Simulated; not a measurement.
# In2Ag4Ce2, r2SCAN: a self-consistent calculation at fixed positions

Program: an electronic-structure code (development build), plane waves with its own PAW datasets. The cell is a slab in vacuum. It was generated, and needn't be a real material.

## Input

Lengths are in Å, energies in eV and positions fractional. Keys for the starting density, mixing and convergence are left out.

```yaml
crystal:
  lattice:
    - [4.974374, 0.0, 0.0]
    - [2.488446, -4.31533, 0.0]
    - [0.0, 0.0, 19.153773]
  atoms:
    - { symbol: In, position: [0.607125, 0.663049, 0.080513] }
    - { symbol: In, position: [0.960831, 0.970917, 0.302644] }
    - { symbol: Ag, position: [0.278136, 0.308791, 0.023259] }
    - { symbol: Ag, position: [0.63612, 0.600919, 0.244927] }
    - { symbol: Ag, position: [0.928967, 0.981527, 0.140634] }
    - { symbol: Ag, position: [0.268402, 0.282057, 0.346953] }
    - { symbol: Ce, position: [0.320793, 0.246368, 0.188643] }
    - { symbol: Ce, position: [0.614959, 0.679645, 0.399856] }
kpoints:
  mp_grid: { grid: [4, 4, 1], shift: [0.0, 0.5, 0.0] }
magnetization:
  spin_polarized: false
scf:
  occupations: { method: gaussian, width: 0.1084 }
  lower_state_search: standard
hamiltonian:
  pseudopotentials: { kind: paw }
  xc: r2scan
basis:
  ecutwfc: 500
```

## Result

- Free energy: -54817.0273 eV per cell, -6852.1284 eV per atom (its zero depends on the PAW datasets)
- Energy extrapolated to zero smearing: -54816.9663 eV per cell
- Valence electrons: 126
- k-points at the start of the run: 8
- Spin: not polarised

Electrons near each atom are the smooth valence density's integral over a sphere (radii in Å: In 1.40, Ag 1.40, Ce 1.40). The spheres may overlap, only waves up to 11 Å⁻¹ are summed, and the values aren't ionic charges.

| Atom | Electrons |
|---|---|
| In 1 | 11.37 |
| In 2 | 11.49 |
| Ag 3 | 17.92 |
| Ag 4 | 18.16 |
| Ag 5 | 18.12 |
| Ag 6 | 18.20 |
| Ce 7 | 9.34 |
| Ce 8 | 9.30 |

Long-wave Fourier components of the smooth valence density, as its integral over the cell times exp(-iG·r), in electrons:

| h k l | d, Å | Re | Im |
|---|---|---|---|
| 0 0 1 | 19.154 | 22.4 | -87.5 |
| 0 0 2 | 9.577 | -18.2 | -7.18 |
| 0 0 3 | 6.385 | 20.1 | -13.0 |
| 0 0 4 | 4.788 | -6.16 | -17.8 |
| 0 1 0 | 4.315 | -3.98 | -9.32 |
| 1 1 0 | 4.310 | -14.4 | -3.72 |
| 1 0 0 | 4.309 | -7.20 | -5.61 |
| 0 1 1 | 4.210 | -0.48 | -6.18 |
| 0 1 -1 | 4.210 | 1.69 | -4.01 |
| 1 1 1 | 4.205 | -7.01 | 8.54 |
| 1 1 -1 | 4.205 | 4.94 | 4.56 |
| 1 0 1 | 4.204 | 4.18 | -1.17 |
| 1 0 -1 | 4.204 | -3.71 | -5.02 |
| 0 1 2 | 3.934 | 1.63 | -16.2 |

This state isn't known to be the ground state.
